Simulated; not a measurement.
# Co2Pr2Al, PBE: a self-consistent calculation at fixed positions

Program: an electronic-structure code (development build), plane waves with its own PAW datasets. The cell is strained, with displaced atoms. It was generated, and needn't be a real material.

## Input

Lengths are in Å, energies in eV and positions fractional. Keys for the starting density, mixing and convergence are left out.

```yaml
crystal:
  lattice:
    - [0.033721, 5.602212, 0.022821]
    - [4.31116, 0.025167, -0.03553]
    - [2.209772, 2.795794, -4.324125]
  atoms:
    - { symbol: Co, position: [0.811133, 0.498044, 0.944918] }
    - { symbol: Co, position: [0.226182, 0.520114, 0.9626] }
    - { symbol: Pr, position: [0.255216, 0.835334, 0.383516] }
    - { symbol: Pr, position: [0.67328, 0.193834, 0.610584] }
    - { symbol: Al, position: [0.010984, 0.977579, 0.036766] }
kpoints:
  mp_grid: { grid: [4, 5, 4], shift: [0.5, 0.5, 0.5] }
magnetization:
  spin_polarized: true
scf:
  occupations: { method: fermi_dirac, width: 0.0984 }
hamiltonian:
  pseudopotentials: { kind: paw }
  xc: pbe
basis:
  ecutwfc: 420
```

## Result

- Free energy: -24659.6422 eV per cell, -4931.9284 eV per atom (its zero depends on the PAW datasets)
- Energy extrapolated to zero smearing: -24659.4166 eV per cell
- Valence electrons: 63
- k-points at the start of the run: 40
- Spin: collinear
- Total spin moment of the cell: about 3.7 μB

Electrons near each atom are the smooth valence density's integral over a sphere (radii in Å: Co 1.39, Pr 1.40, Al 1.40). The spheres may overlap, only waves up to 11 Å⁻¹ are summed, and the values aren't ionic charges. The spin moments are the program's own, from other spheres that don't overlap.

| Atom | Electrons | Spin moment, μB |
|---|---|---|
| Co 1 | 16.65 | -0.73 |
| Co 2 | 16.76 | -0.53 |
| Pr 3 | 10.57 | 2.00 |
| Pr 4 | 10.51 | 2.13 |
| Al 5 | 2.36 | 0.02 |

Long-wave Fourier components of the smooth valence density, as the integral over the cell of the density times exp(-iG·r), in electrons:

| h k l | d, Å | Re | Im |
|---|---|---|---|
| 1 0 0 | 4.718 | 5.02 | -2.07 |
| 1 0 1 | 4.682 | 0.04 | -1.35 |
| 0 0 1 | 4.317 | 16.8 | 7.82 |
| 0 1 1 | 3.883 | -22.1 | -6.95 |
| 0 1 0 | 3.831 | -20.4 | 1.22 |
| 1 1 1 | 3.436 | -16.1 | -2.63 |
| 1 -1 0 | 3.397 | -20.4 | -3.70 |
| 2 0 1 | 2.801 | -12.3 | 3.14 |
| 1 1 2 | 2.700 | 5.43 | 0.26 |
| 1 -1 -1 | 2.694 | -0.42 | 5.54 |
| 1 1 0 | 2.678 | 2.78 | 1.77 |
| 1 -1 1 | 2.646 | -0.70 | 0.25 |
| 1 0 -1 | 2.569 | 14.0 | -1.44 |
| 1 0 2 | 2.551 | 11.0 | 3.58 |

This state isn't known to be the ground state. An open f shell has many self-consistent states, and a run often ends in a higher one.
